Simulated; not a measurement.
# SnVFe2, BLYP +U: a self-consistent calculation at fixed positions

Program: an electronic-structure code (development build), plane waves with its own PAW datasets. The cell matches entry 1523356 of the Crystallography Open Database, at 1.035 times its volume per atom.

## Input

Lengths are in Å, energies in eV and positions fractional. Keys for the starting density, mixing and convergence are left out.

```yaml
crystal:
  lattice:
    - [0.0, 3.01395, 3.01395]
    - [3.01395, 0.0, 3.01395]
    - [3.01395, 3.01395, 0.0]
  atoms:
    - { symbol: Sn, position: [0.0, 0.0, 0.0] }
    - { symbol: V, position: [0.5, 0.5, 0.5] }
    - { symbol: Fe, position: [0.25, 0.25, 0.25] }
    - { symbol: Fe, position: [0.75, 0.75, 0.75] }
kpoints:
  mp_grid: { grid: [5, 5, 5], shift: [0.0, 0.0, 0.0] }
magnetization:
  spin_polarized: false
scf:
  occupations: { method: fermi_dirac, width: 0.016 }
  lower_state_search: "off"
hamiltonian:
  pseudopotentials: { kind: paw }
  xc: blyp
  hubbard:
    projectors: all-electron-ortho-atomic
    sites:
      - { species: Fe, l: d, u: 5.3, j: 0.63 }
      - { species: V, l: d, u: 2.4, j: 0.94 }
basis:
  ecutwfc: 420
```

## Result

- Free energy: -17924.8690 eV per cell, -4481.2173 eV per atom (its zero depends on the PAW datasets)
- Energy extrapolated to zero smearing: -17924.8675 eV per cell
- Valence electrons: 59
- k-points at the start of the run: 10
- Spin: not polarised

Electrons near each atom are the smooth valence density's integral over a sphere (radii in Å: Sn 1.40, V 1.40, Fe 1.40). The spheres may overlap, only waves up to 11 Å⁻¹ are summed, and the values aren't ionic charges.

| Atom | Electrons |
|---|---|
| Sn 1 | 12.70 |
| V 2 | 12.30 |
| Fe 3 | 16.00 |
| Fe 4 | 16.00 |

Eigenvalues of the Hubbard occupation matrices (for one spin):

- V 2 3d: 0.33 0.33 0.45 0.45 0.45
- Fe 3 3d: 0.47 0.47 0.88 0.88 0.88
- Fe 4 3d: 0.47 0.47 0.88 0.88 0.88

Long-wave Fourier components of the smooth valence density, as the integral over the cell of the density times exp(-iG·r), in electrons:

| h k l | d, Å | Re | Im |
|---|---|---|---|
| 0 1 1 | 3.014 | -6.56 | 0.00 |
| 1 0 1 | 3.014 | -6.56 | 0.00 |
| 1 1 0 | 3.014 | -6.56 | 0.00 |
| 0 1 -1 | 2.131 | 29.7 | 0.00 |
| 1 0 -1 | 2.131 | 29.7 | 0.00 |
| 1 1 2 | 2.131 | 29.7 | 0.00 |
| 1 2 1 | 2.131 | 29.7 | 0.00 |
| 1 -1 0 | 2.131 | 29.7 | 0.00 |
| 2 1 1 | 2.131 | 29.7 | 0.00 |
| 1 1 -1 | 1.817 | -0.49 | 0.00 |
| 1 2 0 | 1.817 | -0.49 | 0.00 |
| 2 1 0 | 1.817 | -0.49 | 0.00 |
| 2 2 1 | 1.817 | -0.49 | 0.00 |
| 0 1 2 | 1.817 | -0.49 | 0.00 |

This state isn't known to be the ground state. Spin polarisation was switched off, and a magnetic state may lie much lower.
